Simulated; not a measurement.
# P4Tl4O15, PBE: a self-consistent calculation at fixed positions

Program: an electronic-structure code (development build), plane waves with its own PAW datasets. The cell is a crystal's, with a point defect. It was generated, and needn't be a real material.

## Input

Lengths are in Å, energies in eV and positions fractional. Keys for the starting density, mixing and convergence are left out.

```yaml
crystal:
  lattice:
    - [8.044259, 4.073254, -0.106936]
    - [2.713762, -4.138606, 0.042608]
    - [0.042155, 0.10362, -6.962993]
  atoms:
    - { symbol: P, position: [0.178134, 0.47633, 0.741741] }
    - { symbol: P, position: [0.683377, 0.947432, 0.777271] }
    - { symbol: P, position: [0.323331, 0.047769, 0.241373] }
    - { symbol: P, position: [0.817398, 0.537487, 0.253188] }
    - { symbol: Tl, position: [0.997753, 0.007855, 0.005219] }
    - { symbol: Tl, position: [0.509069, 0.517431, 0.003908] }
    - { symbol: Tl, position: [0.999314, 0.01752, 0.502279] }
    - { symbol: Tl, position: [0.493299, 0.497852, 0.500319] }
    - { symbol: O, position: [0.342292, 0.398136, 0.741975] }
    - { symbol: O, position: [0.850769, 0.926817, 0.761519] }
    - { symbol: O, position: [0.151116, 0.066382, 0.261655] }
    - { symbol: O, position: [0.652055, 0.583168, 0.246436] }
    - { symbol: O, position: [0.379862, 0.333575, 0.266971] }
    - { symbol: O, position: [0.883559, 0.822455, 0.266828] }
    - { symbol: O, position: [0.11842, 0.195497, 0.763818] }
    - { symbol: O, position: [0.596991, 0.668242, 0.761997] }
    - { symbol: O, position: [0.118558, 0.647693, 0.910715] }
    - { symbol: O, position: [0.615558, 0.125629, 0.925677] }
    - { symbol: O, position: [0.37548, 0.845301, 0.429272] }
    - { symbol: O, position: [0.875776, 0.376985, 0.438526] }
    - { symbol: O, position: [0.389389, 0.85217, 0.080787] }
    - { symbol: O, position: [0.114363, 0.642799, 0.564146] }
    - { symbol: O, position: [0.624854, 0.149477, 0.569184] }
kpoints:
  mp_grid: { grid: [2, 4, 3], shift: [0.0, 0.0, 0.5] }
magnetization:
  spin_polarized: false
scf:
  occupations: { method: fermi_dirac }
  lower_state_search: "off"
hamiltonian:
  pseudopotentials: { kind: paw }
  xc: pbe
basis:
  ecutwfc: 420
```

## Result

- Free energy: -57301.8478 eV per cell, -2491.3847 eV per atom (its zero depends on the PAW datasets)
- Energy extrapolated to zero smearing: -57301.8452 eV per cell
- Valence electrons: 162
- k-points at the start of the run: 14
- Spin: not polarised

Electrons near each atom are the smooth valence density's integral over a sphere (radii in Å: P 1.39, Tl 1.40, O 0.95). The spheres may overlap, only waves up to 11 Å⁻¹ are summed, and the values aren't ionic charges.

| Atom | Electrons |
|---|---|
| P 1 | 10.01 |
| P 2 | 8.94 |
| P 3 | 8.85 |
| P 4 | 8.02 |
| Tl 5 | 11.30 |
| Tl 6 | 11.57 |
| Tl 7 | 11.40 |
| Tl 8 | 11.55 |
| O 9 | 5.95 |
| O 10 | 5.93 |
| O 11 | 5.89 |
| O 12 | 5.95 |
| O 13 | 5.87 |
| O 14 | 5.82 |
| O 15 | 5.87 |
| O 16 | 5.83 |
| O 17 | 5.98 |
| O 18 | 6.03 |
| O 19 | 5.79 |
| O 20 | 5.83 |
| O 21 | 5.98 |
| O 22 | 5.86 |
| O 23 | 5.68 |

Long-wave Fourier components of the smooth valence density, as its integral over the cell times exp(-iG·r), in electrons:

| h k l | d, Å | Re | Im |
|---|---|---|---|
| 1 0 0 | 8.958 | -4.33 | -3.95 |
| 0 0 1 | 6.960 | -5.98 | 2.39 |
| 1 0 1 | 5.567 | -5.41 | 1.66 |
| 1 0 -1 | 5.428 | -3.55 | -3.21 |
| 0 1 0 | 4.917 | 2.21 | 4.53 |
| 1 1 0 | 4.529 | 29.4 | 3.26 |
| 2 0 0 | 4.479 | 28.7 | -4.94 |
| 1 -1 0 | 4.121 | 34.4 | 2.03 |
| 0 1 -1 | 4.056 | 1.72 | 7.06 |
| 0 1 1 | 3.978 | 8.56 | 3.86 |
| 2 0 1 | 3.812 | 24.3 | -6.49 |
| 1 1 -1 | 3.806 | 21.8 | 2.65 |
| 1 1 1 | 3.787 | -24.6 | 0.67 |
| 2 0 -1 | 3.723 | -22.1 | -8.40 |

This state isn't known to be the ground state.
